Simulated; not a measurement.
# Ti2V4O8, PBE +U: a self-consistent calculation at fixed positions

Program: an electronic-structure code (development build), plane waves with its own PAW datasets. The cell is a known structure type with other elements put in, at an estimated volume. It was generated, and needn't be a real material.

## Input

Lengths are in Å, energies in eV and positions fractional. Keys for the starting density, mixing and convergence are left out.

```yaml
crystal:
  lattice:
    - [0.0, 4.41496917, 4.41496917]
    - [4.41496917, 0.0, 4.41496917]
    - [4.41496917, 4.41496917, 0.0]
  atoms:
    - { symbol: Ti, position: [0.125, 0.125, 0.125] }
    - { symbol: Ti, position: [0.875, 0.875, 0.875] }
    - { symbol: V, position: [0.5, 0.5, 0.5] }
    - { symbol: V, position: [0.0, 0.5, 0.5] }
    - { symbol: V, position: [0.5, 0.5, 0.0] }
    - { symbol: V, position: [0.5, 0.0, 0.5] }
    - { symbol: O, position: [0.2602, 0.2602, 0.2602] }
    - { symbol: O, position: [0.2806, 0.7398, 0.7398] }
    - { symbol: O, position: [0.2602, 0.2602, 0.7194] }
    - { symbol: O, position: [0.7398, 0.2806, 0.7398] }
    - { symbol: O, position: [0.7194, 0.2602, 0.2602] }
    - { symbol: O, position: [0.7398, 0.7398, 0.7398] }
    - { symbol: O, position: [0.2602, 0.7194, 0.2602] }
    - { symbol: O, position: [0.7398, 0.7398, 0.2806] }
kpoints:
  mp_grid: { grid: [4, 4, 4], shift: [0.0, 0.0, 0.0] }
magnetization:
  spin_polarized: true
scf:
  occupations: { method: fermi_dirac }
hamiltonian:
  pseudopotentials: { kind: paw }
  xc: pbe
  hubbard:
    projectors: all-electron-ortho-atomic
    sites:
      - { species: Ti, l: d, u_eff: 2.79 }
      - { species: V, l: d, u_eff: 1.22 }
basis:
  ecutwfc: 420
```

## Result

- Free energy: -21192.8127 eV per cell, -1513.7723 eV per atom (its zero depends on the PAW datasets)
- Energy extrapolated to zero smearing: -21192.7435 eV per cell
- Valence electrons: 124
- k-points at the start of the run: 36 (the crystal's symmetry wasn't imposed)
- Spin: collinear
- Total spin moment of the cell: about 2.0 μB

Electrons near each atom are the smooth valence density's integral over a sphere (radii in Å: Ti 1.40, V 1.40, O 0.95). The spheres may overlap, only waves up to 11 Å⁻¹ are summed, and the values aren't ionic charges. The spin moments are the program's own, from other spheres that don't overlap.

| Atom | Electrons | Spin moment, μB |
|---|---|---|
| Ti 1 | 10.91 | 0.75 |
| Ti 2 | 10.91 | 0.75 |
| V 3 | 12.30 | -1.84 |
| V 4 | 12.30 | -1.84 |
| V 5 | 12.30 | 1.84 |
| V 6 | 12.30 | 1.84 |
| O 7 | 5.70 | -0.02 |
| O 8 | 5.70 | -0.02 |
| O 9 | 5.70 | 0.00 |
| O 10 | 5.70 | 0.00 |
| O 11 | 5.70 | -0.02 |
| O 12 | 5.70 | -0.02 |
| O 13 | 5.70 | 0.00 |
| O 14 | 5.70 | 0.00 |

Long-wave Fourier components of the smooth valence density, as its integral over the cell times exp(-iG·r), in electrons:

| h k l | d, Å | Re | Im |
|---|---|---|---|
| 0 0 1 | 5.098 | -12.2 | 0.00 |
| 0 1 0 | 5.098 | -12.2 | 0.00 |
| 1 0 0 | 5.098 | -12.2 | 0.00 |
| 1 1 1 | 5.098 | 12.2 | 0.00 |
| 0 1 -1 | 3.122 | 15.4 | 0.00 |
| 1 0 -1 | 3.122 | 15.4 | 0.00 |
| 1 1 2 | 3.122 | -15.3 | 0.00 |
| 1 2 1 | 3.122 | -15.4 | 0.00 |
| 1 -1 0 | 3.122 | 15.3 | 0.00 |
| 2 1 1 | 3.122 | -15.4 | 0.00 |
| 0 1 2 | 2.662 | -23.4 | 0.00 |
| 0 2 1 | 2.662 | -23.4 | 0.00 |
| 1 0 2 | 2.662 | -23.5 | 0.00 |
| 1 1 -1 | 2.662 | 23.7 | 0.00 |

This state isn't known to be the ground state.
